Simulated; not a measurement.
# Ir6Sn5Si2, a composed functional: a self-consistent calculation at fixed positions

Program: an electronic-structure code (development build), plane waves with its own PAW datasets. The cell is a known structure type with other elements put in, then strained and with its atoms displaced. It was generated, and needn't be a real material.

## Input

Lengths are in Å, energies in eV and positions fractional. Keys for the starting density, mixing and convergence are left out.

```yaml
crystal:
  lattice:
    - [6.891185, -0.140725, -0.145705]
    - [-3.567464, 5.869356, -0.026158]
    - [-0.123643, -0.097016, 5.601001]
  atoms:
    - { symbol: Ir, position: [0.24654, 0.010765, 0.255569] }
    - { symbol: Ir, position: [0.743212, 0.738718, 0.737658] }
    - { symbol: Ir, position: [0.988001, 0.24675, 0.265282] }
    - { symbol: Ir, position: [0.238186, 0.004874, 0.753124] }
    - { symbol: Ir, position: [0.764057, 0.748816, 0.241503] }
    - { symbol: Ir, position: [0.99632, 0.24911, 0.755391] }
    - { symbol: Sn, position: [0.310338, 0.66591, 0.488524] }
    - { symbol: Sn, position: [0.658987, 0.315329, 0.491115] }
    - { symbol: Sn, position: [0.981556, 0.586297, 0.004511] }
    - { symbol: Sn, position: [0.58122, 0.004395, 0.998395] }
    - { symbol: Sn, position: [0.404626, 0.406171, 0.000225] }
    - { symbol: Si, position: [0.008048, 0.004087, 0.008211] }
    - { symbol: Si, position: [0.003706, 0.006492, 0.509338] }
kpoints:
  mp_grid: { grid: [3, 3, 3], shift: [0.5, 0.0, 0.5] }
magnetization:
  spin_polarized: false
scf:
  occupations: { method: cold, width: 0.0414 }
  lower_state_search: "off"
hamiltonian:
  pseudopotentials: { kind: paw }
  xc: { exchange: rpw86, correlation: lyp }
basis:
  ecutwfc: 420
```

## Result

- Free energy: -103628.6073 eV per cell, -7971.4313 eV per atom (its zero depends on the PAW datasets)
- Energy extrapolated to zero smearing: -103628.6058 eV per cell
- Valence electrons: 180
- k-points at the start of the run: 14
- Spin: not polarised

Electrons near each atom are the smooth valence density's integral over a sphere (radii in Å: Ir 1.40, Sn 1.40, Si 1.40). The spheres may overlap, only waves up to 11 Å⁻¹ are summed, and the values aren't ionic charges.

| Atom | Electrons |
|---|---|
| Ir 1 | 16.61 |
| Ir 2 | 16.38 |
| Ir 3 | 16.47 |
| Ir 4 | 16.63 |
| Ir 5 | 16.55 |
| Ir 6 | 16.47 |
| Sn 7 | 12.26 |
| Sn 8 | 12.30 |
| Sn 9 | 12.47 |
| Sn 10 | 12.39 |
| Sn 11 | 12.53 |
| Si 12 | 6.18 |
| Si 13 | 6.14 |

Long-wave Fourier components of the smooth valence density, as its integral over the cell times exp(-iG·r), in electrons:

| h k l | d, Å | Re | Im |
|---|---|---|---|
| 1 -1 0 | 6.030 | 15.2 | -3.89 |
| 1 0 0 | 5.809 | 18.0 | 0.66 |
| 0 1 0 | 5.793 | 15.4 | -3.05 |
| 0 0 1 | 5.595 | 10.1 | -1.64 |
| 1 0 -1 | 4.146 | 1.05 | 1.72 |
| 1 -1 -1 | 4.143 | 5.85 | -3.29 |
| 0 1 -1 | 4.098 | 2.16 | 0.40 |
| 1 -1 1 | 4.061 | 3.68 | -0.05 |
| 0 1 1 | 3.954 | 1.91 | 0.41 |
| 1 0 1 | 3.923 | 1.80 | 0.34 |
| 2 -1 0 | 3.441 | -10.4 | 24.6 |
| 1 -2 0 | 3.431 | -12.9 | -28.0 |
| 1 1 0 | 3.308 | -12.4 | -25.0 |
| 2 -2 0 | 3.015 | -7.75 | -6.93 |

This state isn't known to be the ground state.
